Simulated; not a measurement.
# La6Sb2O6, PBE: a self-consistent calculation at fixed positions

Program: an electronic-structure code (development build), plane waves with its own PAW datasets. The cell matches entry 4102587 of the Crystallography Open Database, at 1.003 times its volume per atom.

## Input

Lengths are in Å, energies in eV and positions fractional. Keys for the starting density, mixing and convergence are left out.

```yaml
crystal:
  lattice:
    - [0.0, 4.108917, 0.0]
    - [6.934611, -2.054458, 0.0]
    - [-1.029952, 2.054458, -10.852445]
  atoms:
    - { symbol: La, position: [0.61891, 0.79292, 0.5551] }
    - { symbol: La, position: [0.38109, 0.20708, 0.4449] }
    - { symbol: La, position: [0.62741, 0.35633, 0.10151] }
    - { symbol: La, position: [0.37259, 0.64367, 0.89849] }
    - { symbol: La, position: [0.15413, 0.10214, 0.79388] }
    - { symbol: La, position: [0.84587, 0.89786, 0.20612] }
    - { symbol: Sb, position: [0.12196, 0.56169, 0.31777] }
    - { symbol: Sb, position: [0.87804, 0.43831, 0.68223] }
    - { symbol: O, position: [0.1891, 0.9672, 0.589] }
    - { symbol: O, position: [0.8109, 0.0328, 0.411] }
    - { symbol: O, position: [0.4367, 0.0751, 0.2017] }
    - { symbol: O, position: [0.5633, 0.9249, 0.7983] }
    - { symbol: O, position: [0.1614, 0.3105, 0.9877] }
    - { symbol: O, position: [0.8386, 0.6895, 0.0123] }
kpoints:
  mp_grid: { grid: [5, 3, 2], shift: [0.0, 0.5, 0.5] }
magnetization:
  spin_polarized: false
scf:
  occupations: { method: fermi_dirac }
  lower_state_search: "off"
hamiltonian:
  pseudopotentials: { kind: paw }
  xc: pbe
basis:
  ecutwfc: 420
```

## Result

- Free energy: -53898.8241 eV per cell, -3849.9160 eV per atom (its zero depends on the PAW datasets)
- Energy extrapolated to zero smearing: -53898.8183 eV per cell
- Valence electrons: 132
- k-points at the start of the run: 15
- Spin: not polarised

Electrons near each atom are the smooth valence density's integral over a sphere (radii in Å: La 1.40, Sb 1.40, O 0.95). The spheres may overlap, only waves up to 11 Å⁻¹ are summed, and the values aren't ionic charges.

| Atom | Electrons |
|---|---|
| La 1 | 8.21 |
| La 2 | 8.21 |
| La 3 | 8.28 |
| La 4 | 8.28 |
| La 5 | 8.28 |
| La 6 | 8.28 |
| Sb 7 | 13.23 |
| Sb 8 | 13.23 |
| O 9 | 5.70 |
| O 10 | 5.70 |
| O 11 | 5.67 |
| O 12 | 5.67 |
| O 13 | 5.65 |
| O 14 | 5.65 |

Long-wave Fourier components of the smooth valence density, as its integral over the cell times exp(-iG·r), in electrons:

| h k l | d, Å | Re | Im |
|---|---|---|---|
| 0 0 1 | 10.852 | -3.95 | 0.00 |
| 0 1 -1 | 6.091 | -9.58 | 0.00 |
| 0 1 1 | 5.591 | -9.11 | 0.00 |
| 0 0 2 | 5.426 | -6.89 | 0.00 |
| 0 1 -2 | 4.477 | 1.85 | 0.00 |
| 0 1 2 | 4.083 | -4.97 | 0.00 |
| 1 0 0 | 3.893 | 5.50 | 0.00 |
| 1 -1 1 | 3.893 | 5.50 | 0.00 |
| 1 -1 0 | 3.857 | -4.19 | 0.00 |
| 1 0 1 | 3.857 | -4.19 | 0.00 |
| 0 0 3 | 3.618 | 5.86 | 0.00 |
| 1 0 -1 | 3.499 | -3.01 | 0.00 |
| 1 -1 2 | 3.499 | -3.01 | 0.00 |
| 0 2 0 | 3.452 | 13.8 | 0.00 |

This state isn't known to be the ground state.
